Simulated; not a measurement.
# MnO6MoBa2, a composed functional: a self-consistent calculation at fixed positions

Program: an electronic-structure code (development build), plane waves with its own PAW datasets. The cell is strained, with displaced atoms. It was generated, and needn't be a real material.

## Input

Lengths are in Å, energies in eV and positions fractional. Keys for the starting density, mixing and convergence are left out.

```yaml
crystal:
  lattice:
    - [-0.151491, 4.113394, 3.899908]
    - [3.893883, -0.179455, 3.927872]
    - [3.785325, 4.032799, -0.070896]
  atoms:
    - { symbol: Mn, position: [0.008381, 0.001226, 0.003675] }
    - { symbol: O, position: [0.737288, 0.263574, 0.258438] }
    - { symbol: O, position: [0.250007, 0.736467, 0.274315] }
    - { symbol: O, position: [0.276159, 0.734735, 0.730726] }
    - { symbol: O, position: [0.735753, 0.2681, 0.734717] }
    - { symbol: O, position: [0.267596, 0.263788, 0.722652] }
    - { symbol: O, position: [0.750157, 0.739477, 0.243353] }
    - { symbol: Mo, position: [0.50635, 0.49335, 0.489584] }
    - { symbol: Ba, position: [0.260977, 0.238033, 0.249101] }
    - { symbol: Ba, position: [0.738396, 0.748214, 0.753541] }
kpoints:
  mp_grid: { grid: [4, 4, 4], shift: [0.5, 0.5, 0.0] }
magnetization:
  spin_polarized: false
scf:
  occupations: { method: fermi_dirac }
  lower_state_search: "off"
hamiltonian:
  pseudopotentials: { kind: paw }
  xc:
    exchange: { pbe: { weight: 1.0, kappa: 0.802, mu: 0.1387 } }
    correlation: pbe
basis:
  ecutwfc: 420
```

## Result

- Free energy: -23878.5837 eV per cell, -2387.8584 eV per atom (its zero depends on the PAW datasets)
- Energy extrapolated to zero smearing: -23878.4897 eV per cell
- Valence electrons: 85
- k-points at the start of the run: 32
- Spin: not polarised

Electrons near each atom are the smooth valence density's integral over a sphere (radii in Å: Mn 1.40, O 0.95, Mo 1.40, Ba 1.40). The spheres may overlap, only waves up to 11 Å⁻¹ are summed, and the values aren't ionic charges.

| Atom | Electrons |
|---|---|
| Mn 1 | 14.62 |
| O 2 | 5.77 |
| O 3 | 5.67 |
| O 4 | 5.71 |
| O 5 | 5.66 |
| O 6 | 5.74 |
| O 7 | 5.69 |
| Mo 8 | 14.12 |
| Ba 9 | 7.44 |
| Ba 10 | 7.44 |

Long-wave Fourier components of the smooth valence density, as its integral over the cell times exp(-iG·r), in electrons:

| h k l | d, Å | Re | Im |
|---|---|---|---|
| 0 1 0 | 4.739 | -0.38 | -0.45 |
| 1 0 0 | 4.701 | -1.17 | -0.19 |
| 0 0 1 | 4.578 | -0.62 | -1.01 |
| 1 1 1 | 4.471 | 0.42 | -1.67 |
| 1 0 1 | 4.155 | 21.3 | -0.33 |
| 1 1 0 | 3.948 | 21.2 | -0.56 |
| 0 1 1 | 3.909 | 21.2 | 0.43 |
| 1 -1 0 | 2.944 | 15.6 | -1.85 |
| 0 1 -1 | 2.898 | 15.3 | 0.97 |
| 2 1 1 | 2.827 | 14.4 | -1.59 |
| 1 0 -1 | 2.795 | 14.6 | 1.68 |
| 1 2 1 | 2.761 | 14.1 | -0.06 |
| 1 1 2 | 2.760 | 14.0 | 1.23 |
| 1 -1 1 | 2.541 | 3.01 | -0.47 |

This state isn't known to be the ground state.
